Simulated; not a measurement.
# B2Fe4, PBE +U with spin-orbit coupling: a self-consistent calculation at fixed positions

Program: an electronic-structure code (development build), plane waves with its own PAW datasets. The cell matches entry 1511153 of the Crystallography Open Database, at 0.996 times its volume per atom.

## Input

Lengths are in Å, energies in eV and positions fractional. Keys for the starting density, mixing and convergence are left out.

```yaml
crystal:
  lattice:
    - [-2.550892, 2.550892, 2.121499]
    - [2.550892, -2.550892, 2.121499]
    - [2.550892, 2.550892, -2.121499]
  atoms:
    - { symbol: B, position: [0.25, 0.25, 0.0] }
    - { symbol: B, position: [0.75, 0.75, 0.0] }
    - { symbol: Fe, position: [0.6661, 0.1661, 0.8322], spin: 4, spin_axis: [-0.27422, 0.59197, -0.75788] }
    - { symbol: Fe, position: [0.1661, 0.3339, 0.5], spin: 4, spin_axis: [-0.27422, 0.59197, -0.75788] }
    - { symbol: Fe, position: [0.3339, 0.8339, 0.1678], spin: 4, spin_axis: [-0.27422, 0.59197, -0.75788] }
    - { symbol: Fe, position: [0.8339, 0.6661, 0.5], spin: 4, spin_axis: [-0.27422, 0.59197, -0.75788] }
kpoints:
  mp_grid: { grid: [6, 6, 5], shift: [0.5, 0.5, 0.5] }
magnetization:
  noncollinear: true
  spin_orbit: true
scf:
  occupations: { method: gaussian, width: 0.1827 }
hamiltonian:
  pseudopotentials: { kind: paw_fr }
  xc: pbe
  hubbard:
    projectors: all-electron-ortho-atomic
    sites: [{ species: Fe, l: d, u_eff: 5.2 }]
basis:
  ecutwfc: 420
```

## Result

- Free energy: -18221.7805 eV per cell, -3036.9634 eV per atom (its zero depends on the PAW datasets)
- Energy extrapolated to zero smearing: -18221.7714 eV per cell
- Valence electrons: 70
- k-points at the start of the run: 90
- Spin: spinor wavefunctions
- Total spin moment of the cell: about (-9.9, 0.4, -0.4) μB

Electrons near each atom are the smooth valence density's integral over a sphere (radii in Å: B 1.15, Fe 1.40). The spheres may overlap, only waves up to 11 Å⁻¹ are summed, and the values aren't ionic charges. The spin moments are the program's own, under a smooth weight round each atom that overlaps its neighbours', so an atom can show some of a neighbour's spin and they needn't add up to the total.

| Atom | Electrons | Spin moment (x, y, z), μB |
|---|---|---|
| B 1 | 3.18 | -0.02, 0.00, 0.00 |
| B 2 | 3.18 | -0.02, 0.00, 0.00 |
| Fe 3 | 16.31 | -2.53, 0.13, -0.10 |
| Fe 4 | 16.31 | -2.52, 0.09, -0.10 |
| Fe 5 | 16.31 | -2.53, 0.13, -0.10 |
| Fe 6 | 16.31 | -2.52, 0.09, -0.10 |

Eigenvalues of the Hubbard occupation matrices (spin and orbital together):

- Fe 3 3d: 0.13 0.16 0.21 0.70 0.78 0.92 0.93 0.96 0.97 0.97
- Fe 4 3d: 0.13 0.16 0.21 0.71 0.78 0.92 0.93 0.96 0.97 0.97
- Fe 5 3d: 0.13 0.16 0.21 0.70 0.78 0.92 0.93 0.96 0.97 0.97
- Fe 6 3d: 0.13 0.16 0.21 0.71 0.78 0.92 0.93 0.96 0.97 0.97

Long-wave Fourier components of the smooth valence density, as its integral over the cell times exp(-iG·r), in electrons:

| h k l | d, Å | Re | Im |
|---|---|---|---|
| 0 0 1 | 3.607 | -9.22 | 0.00 |
| 1 -1 0 | 3.607 | -9.22 | 0.00 |
| 1 -1 1 | 2.551 | -18.4 | 0.00 |
| 1 -1 -1 | 2.551 | -18.4 | 0.00 |
| 1 1 -1 | 2.122 | 34.1 | 0.00 |
| 0 1 1 | 2.010 | 25.3 | 0.00 |
| 0 1 -2 | 2.010 | -25.3 | 0.00 |
| 1 0 1 | 2.010 | -25.3 | 0.00 |
| 1 0 -2 | 2.010 | 25.4 | 0.00 |
| 1 -2 0 | 2.010 | -25.4 | 0.00 |
| 1 -2 1 | 2.010 | 25.3 | 0.00 |
| 2 -1 0 | 2.010 | 25.3 | 0.00 |
| 2 -1 -1 | 2.010 | -25.3 | 0.00 |
| 0 2 -1 | 1.829 | -8.41 | 0.00 |

This state isn't known to be the ground state.
